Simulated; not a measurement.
# Ir6P4, a composed functional: a self-consistent calculation at fixed positions

Program: an electronic-structure code (development build), plane waves with its own PAW datasets. The cell is a known structure type with other elements put in, at an estimated volume. It was generated, and needn't be a real material.

## Input

Lengths are in Å, energies in eV and positions fractional. Keys for the starting density, mixing and convergence are left out.

```yaml
crystal:
  lattice:
    - [5.823681, 0.0, 0.0]
    - [0.0, 5.823681, 0.0]
    - [0.0, 0.0, 5.823681]
  atoms:
    - { symbol: Ir, position: [0.0, 0.5, 0.5] }
    - { symbol: Ir, position: [0.0, 0.5, 0.0] }
    - { symbol: Ir, position: [0.5, 0.0, 0.5] }
    - { symbol: Ir, position: [0.0, 0.0, 0.5] }
    - { symbol: Ir, position: [0.5, 0.0, 0.0] }
    - { symbol: Ir, position: [0.5, 0.5, 0.0] }
    - { symbol: P, position: [0.25, 0.25, 0.25] }
    - { symbol: P, position: [0.25, 0.75, 0.75] }
    - { symbol: P, position: [0.75, 0.75, 0.25] }
    - { symbol: P, position: [0.75, 0.25, 0.75] }
kpoints:
  mp_grid: { grid: [3, 3, 3], shift: [0.0, 0.0, 0.0] }
magnetization:
  spin_polarized: false
scf:
  occupations: { method: fermi_dirac }
  lower_state_search: "off"
hamiltonian:
  pseudopotentials: { kind: paw }
  xc: { exchange: b88, correlation: lda }
basis:
  ecutwfc: 420
```

## Result

- Free energy: -75486.1702 eV per cell, -7548.6170 eV per atom (its zero depends on the PAW datasets)
- Energy extrapolated to zero smearing: -75486.0588 eV per cell
- Valence electrons: 122
- k-points at the start of the run: 4
- Spin: not polarised

Electrons near each atom are the smooth valence density's integral over a sphere (radii in Å: Ir 1.40, P 1.39). The spheres may overlap, only waves up to 11 Å⁻¹ are summed, and the values aren't ionic charges.

| Atom | Electrons |
|---|---|
| Ir 1 | 15.90 |
| Ir 2 | 15.90 |
| Ir 3 | 15.90 |
| Ir 4 | 15.90 |
| Ir 5 | 15.90 |
| Ir 6 | 15.90 |
| P 7 | 4.76 |
| P 8 | 4.76 |
| P 9 | 4.76 |
| P 10 | 4.76 |

Long-wave Fourier components of the smooth valence density, as its integral over the cell times exp(-iG·r), in electrons:

| h k l | d, Å | Re | Im |
|---|---|---|---|
| 0 1 1 | 4.118 | -25.2 | 0.00 |
| 0 1 -1 | 4.118 | -25.2 | 0.00 |
| 1 0 1 | 4.118 | -25.2 | 0.00 |
| 1 0 -1 | 4.118 | -25.2 | 0.00 |
| 1 1 0 | 4.118 | -25.2 | 0.00 |
| 1 -1 0 | 4.118 | -25.2 | 0.00 |
| 1 1 1 | 3.362 | 0.00 | 8.57 |
| 1 1 -1 | 3.362 | 0.00 | -8.57 |
| 1 -1 1 | 3.362 | 0.00 | -8.57 |
| 1 -1 -1 | 3.362 | 0.00 | 8.57 |
| 0 0 2 | 2.912 | 51.5 | 0.00 |
| 0 2 0 | 2.912 | 51.5 | 0.00 |
| 2 0 0 | 2.912 | 51.5 | 0.00 |
| 1 1 2 | 2.377 | -15.2 | 0.00 |

This state isn't known to be the ground state.
